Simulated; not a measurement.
# RuNd, PBE: a self-consistent calculation at fixed positions

Program: an electronic-structure code (development build), plane waves with its own PAW datasets. The cell is a known structure type with other elements put in, at an estimated volume. It was generated, and needn't be a real material.

## Input

Lengths are in Å, energies in eV and positions fractional. Keys for the starting density, mixing and convergence are left out.

```yaml
crystal:
  lattice:
    - [3.474728, 0.0, 0.0]
    - [0.0, 3.474728, 0.0]
    - [0.0, 0.0, 3.627334]
  atoms:
    - { symbol: Ru, position: [0.0, 0.0, 0.0] }
    - { symbol: Nd, position: [0.5, 0.5, 0.5] }
kpoints:
  mp_grid: { grid: [5, 5, 5], shift: [0.0, 0.0, 0.0] }
magnetization:
  spin_polarized: false
scf:
  occupations: { method: fermi_dirac }
  lower_state_search: "off"
hamiltonian:
  pseudopotentials: { kind: paw }
  xc: pbe
basis:
  ecutwfc: 420
```

## Result

- Free energy: -13208.6490 eV per cell, -6604.3245 eV per atom (its zero depends on the PAW datasets)
- Energy extrapolated to zero smearing: -13208.4251 eV per cell
- Valence electrons: 30
- k-points at the start of the run: 18
- Spin: not polarised

Electrons near each atom are the smooth valence density's integral over a sphere (radii in Å: Ru 1.40, Nd 1.40). The spheres may overlap, only waves up to 11 Å⁻¹ are summed, and the values aren't ionic charges.

| Atom | Electrons |
|---|---|
| Ru 1 | 14.98 |
| Nd 2 | 11.64 |

Long-wave Fourier components of the smooth valence density, as its integral over the cell times exp(-iG·r), in electrons:

| h k l | d, Å | Re | Im |
|---|---|---|---|
| 0 0 1 | 3.627 | 3.20 | 0.00 |
| 0 1 0 | 3.475 | 3.19 | 0.00 |
| 1 0 0 | 3.475 | 3.19 | 0.00 |
| 0 1 1 | 2.509 | 13.0 | 0.00 |
| 0 1 -1 | 2.509 | 13.0 | 0.00 |
| 1 0 1 | 2.509 | 13.0 | 0.00 |
| 1 0 -1 | 2.509 | 13.0 | 0.00 |
| 1 1 0 | 2.457 | 12.6 | 0.00 |
| 1 -1 0 | 2.457 | 12.6 | 0.00 |
| 1 1 1 | 2.034 | 2.61 | 0.00 |
| 1 1 -1 | 2.034 | 2.61 | 0.00 |
| 1 -1 1 | 2.034 | 2.61 | 0.00 |
| 1 -1 -1 | 2.034 | 2.61 | 0.00 |
| 0 0 2 | 1.814 | 7.10 | 0.00 |

This state isn't known to be the ground state.
